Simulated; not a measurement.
# Ti8, PBE: a self-consistent calculation at fixed positions

Program: an electronic-structure code (development build), plane waves with its own PAW datasets. The cell is a known structure type with other elements put in, then strained and with its atoms displaced. It was generated, and needn't be a real material.

## Input

Lengths are in Å, energies in eV and positions fractional. Keys for the starting density, mixing and convergence are left out.

```yaml
crystal:
  lattice:
    - [4.980357, 0.014055, 0.063706]
    - [0.014055, 5.019581, 0.027562]
    - [0.063706, 0.027562, 4.980579]
  atoms:
    - { symbol: Ti, position: [0.992186, 0.010813, 0.027672] }
    - { symbol: Ti, position: [0.506941, 0.515115, 0.507068] }
    - { symbol: Ti, position: [0.993079, 0.500197, 0.235709] }
    - { symbol: Ti, position: [0.983108, 0.495753, 0.744207] }
    - { symbol: Ti, position: [0.258509, 0.006441, 0.493536] }
    - { symbol: Ti, position: [0.757324, 0.987647, 0.476545] }
    - { symbol: Ti, position: [0.493323, 0.752161, 0.009124] }
    - { symbol: Ti, position: [0.498122, 0.250806, 0.983495] }
kpoints:
  mp_grid: { grid: [4, 4, 4], shift: [0.5, 0.0, 0.0] }
magnetization:
  spin_polarized: false
scf:
  occupations: { method: fermi_dirac }
  lower_state_search: "off"
hamiltonian:
  pseudopotentials: { kind: paw }
  xc: pbe
basis:
  ecutwfc: 420
```

## Result

- Free energy: -19995.2929 eV per cell, -2499.4116 eV per atom (its zero depends on the PAW datasets)
- Energy extrapolated to zero smearing: -19995.0249 eV per cell
- Valence electrons: 96
- k-points at the start of the run: 32
- Spin: not polarised

Electrons near each atom are the smooth valence density's integral over a sphere (radii in Å: Ti 1.40). The spheres may overlap, only waves up to 11 Å⁻¹ are summed, and the values aren't ionic charges.

| Atom | Electrons |
|---|---|
| Ti 1 | 11.25 |
| Ti 2 | 11.21 |
| Ti 3 | 11.24 |
| Ti 4 | 11.19 |
| Ti 5 | 11.19 |
| Ti 6 | 11.26 |
| Ti 7 | 11.20 |
| Ti 8 | 11.20 |

Long-wave Fourier components of the smooth valence density, as its integral over the cell times exp(-iG·r), in electrons:

| h k l | d, Å | Re | Im |
|---|---|---|---|
| 0 1 0 | 5.019 | 0.07 | 0.38 |
| 0 0 1 | 4.979 | 0.44 | -2.66 |
| 1 0 0 | 4.979 | -0.13 | 1.89 |
| 1 0 1 | 3.567 | 0.81 | -2.60 |
| 0 1 1 | 3.554 | 1.05 | -5.05 |
| 1 1 0 | 3.545 | -0.91 | -2.74 |
| 1 -1 0 | 3.525 | 0.53 | 0.29 |
| 0 1 -1 | 3.516 | -1.99 | 1.79 |
| 1 0 -1 | 3.477 | 0.00 | 1.90 |
| 1 1 1 | 2.924 | 0.92 | 0.04 |
| 1 -1 1 | 2.891 | 0.70 | -0.43 |
| 1 -1 -1 | 2.863 | -3.79 | 1.57 |
| 1 1 -1 | 2.853 | 0.36 | 1.69 |
| 0 2 0 | 2.510 | 24.7 | -1.00 |

This state isn't known to be the ground state.
